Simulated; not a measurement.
# NdAg2In, r2SCAN: a self-consistent calculation at fixed positions

Program: an electronic-structure code (development build), plane waves with its own PAW datasets. The cell matches entry 1509647 of the Crystallography Open Database, at 1.039 times its volume per atom.

## Input

Lengths are in Å, energies in eV and positions fractional. Keys for the starting density, mixing and convergence are left out.

```yaml
crystal:
  lattice:
    - [0.0, 3.567157, 3.567157]
    - [3.567157, 0.0, 3.567157]
    - [3.567157, 3.567157, 0.0]
  atoms:
    - { symbol: Nd, position: [0.5, 0.5, 0.5] }
    - { symbol: Ag, position: [0.25, 0.25, 0.25] }
    - { symbol: Ag, position: [0.75, 0.75, 0.75] }
    - { symbol: In, position: [0.0, 0.0, 0.0] }
kpoints:
  mp_grid: { grid: [5, 5, 5], shift: [0.0, 0.0, 0.0] }
magnetization:
  spin_polarized: false
scf:
  occupations: { method: fermi_dirac }
  lower_state_search: standard
hamiltonian:
  pseudopotentials: { kind: paw }
  xc: r2scan
basis:
  ecutwfc: 500
```

## Result

- Free energy: -28163.5329 eV per cell, -7040.8832 eV per atom (its zero depends on the PAW datasets)
- Energy extrapolated to zero smearing: -28163.3275 eV per cell
- Valence electrons: 65
- k-points at the start of the run: 63 (the crystal's symmetry wasn't imposed)
- Spin: not polarised

Electrons near each atom are the smooth valence density's integral over a sphere (radii in Å: Nd 1.40, Ag 1.40, In 1.40). The spheres may overlap, only waves up to 11 Å⁻¹ are summed, and the values aren't ionic charges.

| Atom | Electrons |
|---|---|
| Nd 1 | 11.51 |
| Ag 2 | 18.11 |
| Ag 3 | 18.11 |
| In 4 | 11.44 |

Long-wave Fourier components of the smooth valence density, as its integral over the cell times exp(-iG·r), in electrons:

| h k l | d, Å | Re | Im |
|---|---|---|---|
| 0 0 1 | 4.119 | 0.57 | 0.00 |
| 0 1 0 | 4.119 | 0.56 | 0.00 |
| 1 0 0 | 4.119 | 0.57 | 0.00 |
| 1 1 1 | 4.119 | 0.57 | 0.00 |
| 0 1 1 | 3.567 | -11.7 | 0.00 |
| 1 0 1 | 3.567 | -11.7 | 0.00 |
| 1 1 0 | 3.567 | -11.7 | 0.00 |
| 1 1 2 | 2.522 | 33.2 | 0.00 |
| 1 2 1 | 2.522 | 33.2 | 0.00 |
| 1 -1 0 | 2.522 | 33.2 | 0.00 |
| 2 1 1 | 2.522 | 33.2 | 0.00 |
| 0 1 -1 | 2.522 | 33.2 | 0.00 |
| 1 0 -1 | 2.522 | 33.2 | 0.00 |
| 1 2 2 | 2.151 | 1.42 | 0.00 |

This state isn't known to be the ground state.
